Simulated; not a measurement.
# Sn2Er2Rh4, PBE: a self-consistent calculation at fixed positions

Program: an electronic-structure code (development build), plane waves with its own PAW datasets. The cell is a known structure type with other elements put in, then strained and with its atoms displaced. It was generated, and needn't be a real material.

## Input

Lengths are in Å, energies in eV and positions fractional. Keys for the starting density, mixing and convergence are left out.

```yaml
crystal:
  lattice:
    - [2.278963, 3.820672, 0.013681]
    - [-2.200982, 3.77565, 0.016639]
    - [-0.005879, 0.03479, 8.965989]
  atoms:
    - { symbol: Sn, position: [0.914733, 0.102249, 0.993446] }
    - { symbol: Sn, position: [0.97007, 0.053909, 0.530349] }
    - { symbol: Er, position: [0.326783, 0.406307, 0.254097] }
    - { symbol: Er, position: [0.624826, 0.627315, 0.775497] }
    - { symbol: Rh, position: [0.365229, 0.361082, 0.608869] }
    - { symbol: Rh, position: [0.679323, 0.678829, 0.102712] }
    - { symbol: Rh, position: [0.335797, 0.314427, 0.91968] }
    - { symbol: Rh, position: [0.693292, 0.632812, 0.412655] }
kpoints:
  mp_grid: { grid: [5, 5, 2], shift: [0.5, 0.5, 0.5] }
magnetization:
  spin_polarized: false
scf:
  occupations: { method: fermi_dirac }
  lower_state_search: "off"
hamiltonian:
  pseudopotentials: { kind: paw }
  xc: pbe
basis:
  ecutwfc: 420
```

## Result

- Free energy: -61834.4041 eV per cell, -7729.3005 eV per atom (its zero depends on the PAW datasets)
- Energy extrapolated to zero smearing: -61833.7904 eV per cell
- Valence electrons: 140
- k-points at the start of the run: 25
- Spin: not polarised

Electrons near each atom are the smooth valence density's integral over a sphere (radii in Å: Sn 1.40, Er 1.40, Rh 1.40). The spheres may overlap, only waves up to 11 Å⁻¹ are summed, and the values aren't ionic charges.

| Atom | Electrons |
|---|---|
| Sn 1 | 12.73 |
| Sn 2 | 12.54 |
| Er 3 | 20.12 |
| Er 4 | 20.30 |
| Rh 5 | 16.44 |
| Rh 6 | 16.43 |
| Rh 7 | 16.55 |
| Rh 8 | 16.35 |

Long-wave Fourier components of the smooth valence density, as its integral over the cell times exp(-iG·r), in electrons:

| h k l | d, Å | Re | Im |
|---|---|---|---|
| 0 0 1 | 8.966 | 3.75 | 2.63 |
| 0 0 2 | 4.483 | 5.93 | 0.65 |
| 1 0 0 | 3.893 | -26.6 | 6.94 |
| 0 1 0 | 3.824 | -35.8 | -7.01 |
| 1 1 0 | 3.797 | -5.75 | -0.94 |
| 1 0 1 | 3.575 | -4.94 | -2.37 |
| 1 0 -1 | 3.567 | 0.14 | 6.76 |
| 0 1 1 | 3.524 | 5.14 | 2.51 |
| 0 1 -1 | 3.511 | -1.08 | -6.39 |
| 1 1 1 | 3.507 | 2.39 | 4.87 |
| 1 1 -1 | 3.487 | -14.3 | -8.09 |
| 0 0 3 | 2.989 | -1.82 | 6.52 |
| 1 0 2 | 2.943 | 21.2 | 6.72 |
| 1 0 -2 | 2.935 | 25.2 | 11.8 |

This state isn't known to be the ground state.
